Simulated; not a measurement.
# Ni2Cr4S8, BLYP: a self-consistent calculation at fixed positions

Program: an electronic-structure code (development build), plane waves with its own PAW datasets. The cell is a known structure type with other elements put in, at an estimated volume. It was generated, and needn't be a real material.

## Input

Lengths are in Å, energies in eV and positions fractional. Keys for the starting density, mixing and convergence are left out.

```yaml
crystal:
  lattice:
    - [0.0, 5.09865242, 5.09865242]
    - [5.09865242, 0.0, 5.09865242]
    - [5.09865242, 5.09865242, 0.0]
  atoms:
    - { symbol: Ni, position: [0.0, 0.0, 0.0] }
    - { symbol: Ni, position: [0.25, 0.25, 0.25] }
    - { symbol: Cr, position: [0.625, 0.625, 0.625] }
    - { symbol: Cr, position: [0.125, 0.625, 0.625] }
    - { symbol: Cr, position: [0.625, 0.625, 0.125] }
    - { symbol: Cr, position: [0.625, 0.125, 0.625] }
    - { symbol: S, position: [0.375, 0.375, 0.375] }
    - { symbol: S, position: [0.375, 0.875, 0.875] }
    - { symbol: S, position: [0.375, 0.375, 0.875] }
    - { symbol: S, position: [0.875, 0.375, 0.875] }
    - { symbol: S, position: [0.875, 0.375, 0.375] }
    - { symbol: S, position: [0.875, 0.875, 0.875] }
    - { symbol: S, position: [0.375, 0.875, 0.375] }
    - { symbol: S, position: [0.875, 0.875, 0.375] }
kpoints:
  mp_grid: { grid: [3, 3, 3], shift: [0.0, 0.0, 0.0] }
magnetization:
  spin_polarized: false
scf:
  occupations: { method: fermi_dirac }
  lower_state_search: "off"
hamiltonian:
  pseudopotentials: { kind: paw }
  xc: blyp
basis:
  ecutwfc: 420
```

## Result

- Free energy: -32492.4521 eV per cell, -2320.8894 eV per atom (its zero depends on the PAW datasets)
- Energy extrapolated to zero smearing: -32492.0756 eV per cell
- Valence electrons: 140
- k-points at the start of the run: 4
- Spin: not polarised

Electrons near each atom are the smooth valence density's integral over a sphere (radii in Å: Ni 1.38, Cr 1.40, S 1.32). The spheres may overlap, only waves up to 11 Å⁻¹ are summed, and the values aren't ionic charges.

| Atom | Electrons |
|---|---|
| Ni 1 | 17.93 |
| Ni 2 | 17.93 |
| Cr 3 | 13.05 |
| Cr 4 | 13.05 |
| Cr 5 | 13.05 |
| Cr 6 | 13.05 |
| S 7 | 5.32 |
| S 8 | 5.32 |
| S 9 | 5.32 |
| S 10 | 5.32 |
| S 11 | 5.32 |
| S 12 | 5.32 |
| S 13 | 5.32 |
| S 14 | 5.32 |

Long-wave Fourier components of the smooth valence density, as the integral over the cell of the density times exp(-iG·r), in electrons:

| h k l | d, Å | Re | Im |
|---|---|---|---|
| 0 0 1 | 5.887 | -0.88 | 0.88 |
| 0 1 0 | 5.887 | -0.88 | 0.88 |
| 1 0 0 | 5.887 | -0.88 | 0.88 |
| 1 1 1 | 5.887 | -0.88 | -0.88 |
| 0 1 -1 | 3.605 | 29.2 | 0.00 |
| 1 0 -1 | 3.605 | 29.2 | 0.00 |
| 1 1 2 | 3.605 | 29.2 | 0.00 |
| 1 -1 0 | 3.605 | 29.2 | 0.00 |
| 1 2 1 | 3.605 | 29.2 | 0.00 |
| 2 1 1 | 3.605 | 29.2 | 0.00 |
| 0 1 2 | 3.075 | 27.1 | 27.1 |
| 0 2 1 | 3.075 | 27.1 | 27.1 |
| 1 0 2 | 3.075 | 27.1 | 27.1 |
| 1 1 -1 | 3.075 | 27.1 | -27.1 |

This state isn't known to be the ground state. Spin polarisation was switched off, and a magnetic state may lie much lower.
